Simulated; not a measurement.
# Rb3F6As, PBEsol: a self-consistent calculation at fixed positions

Program: an electronic-structure code (development build), plane waves with its own PAW datasets. The cell is a known structure type with other elements put in, at an estimated volume. It was generated, and needn't be a real material.

## Input

Lengths are in Å, energies in eV and positions fractional. Keys for the starting density, mixing and convergence are left out.

```yaml
crystal:
  lattice:
    - [0.0, 6.524662, 0.0]
    - [6.524662, 0.0, 0.0]
    - [3.262331, 3.262331, -4.711146]
  atoms:
    - { symbol: Rb, position: [0.5, 0.5, 0.0] }
    - { symbol: F, position: [0.21, 0.21, 0.58] }
    - { symbol: F, position: [0.79, 0.79, 0.42] }
    - { symbol: Rb, position: [0.75, 0.25, 0.5] }
    - { symbol: Rb, position: [0.25, 0.75, 0.5] }
    - { symbol: F, position: [0.0, 0.29, 0.0] }
    - { symbol: F, position: [0.29, 0.0, 0.0] }
    - { symbol: F, position: [0.0, 0.71, 0.0] }
    - { symbol: F, position: [0.71, 0.0, 0.0] }
    - { symbol: As, position: [0.0, 0.0, 0.0] }
kpoints:
  mp_grid: { grid: [4, 4, 4], shift: [0.0, 0.0, 0.0] }
magnetization:
  spin_polarized: false
scf:
  occupations: { method: fermi_dirac }
  lower_state_search: "off"
hamiltonian:
  pseudopotentials: { kind: paw }
  xc: pbesol
basis:
  ecutwfc: 420
```

## Result

- Free energy: -19273.2931 eV per cell, -1927.3293 eV per atom (its zero depends on the PAW datasets)
- Energy extrapolated to zero smearing: -19273.2931 eV per cell
- Valence electrons: 84
- k-points at the start of the run: 13
- Spin: not polarised

Electrons near each atom are the smooth valence density's integral over a sphere (radii in Å: Rb 1.40, F 0.96, As 1.40). The spheres may overlap, only waves up to 11 Å⁻¹ are summed, and the values aren't ionic charges.

| Atom | Electrons |
|---|---|
| Rb 1 | 7.44 |
| F 2 | 6.70 |
| F 3 | 6.70 |
| Rb 4 | 7.47 |
| Rb 5 | 7.47 |
| F 6 | 6.73 |
| F 7 | 6.73 |
| F 8 | 6.73 |
| F 9 | 6.73 |
| As 10 | 15.07 |

Long-wave Fourier components of the smooth valence density, as its integral over the cell times exp(-iG·r), in electrons:

| h k l | d, Å | Re | Im |
|---|---|---|---|
| 0 1 0 | 5.364 | 19.3 | 0.00 |
| 1 0 0 | 5.364 | 19.3 | 0.00 |
| 0 1 1 | 5.364 | 19.3 | 0.00 |
| 1 0 1 | 5.364 | 19.3 | 0.00 |
| 0 0 1 | 4.711 | 20.4 | 0.00 |
| 1 1 1 | 4.614 | 12.3 | 0.00 |
| 1 -1 0 | 4.614 | 12.3 | 0.00 |
| 1 1 0 | 3.296 | 8.45 | 0.00 |
| 1 -1 1 | 3.296 | 8.45 | 0.00 |
| 1 -1 -1 | 3.296 | 8.45 | 0.00 |
| 1 1 2 | 3.296 | 8.45 | 0.00 |
| 0 2 1 | 3.262 | 37.3 | 0.00 |
| 2 0 1 | 3.262 | 37.3 | 0.00 |
| 0 1 2 | 2.830 | 6.35 | 0.00 |

This state isn't known to be the ground state.
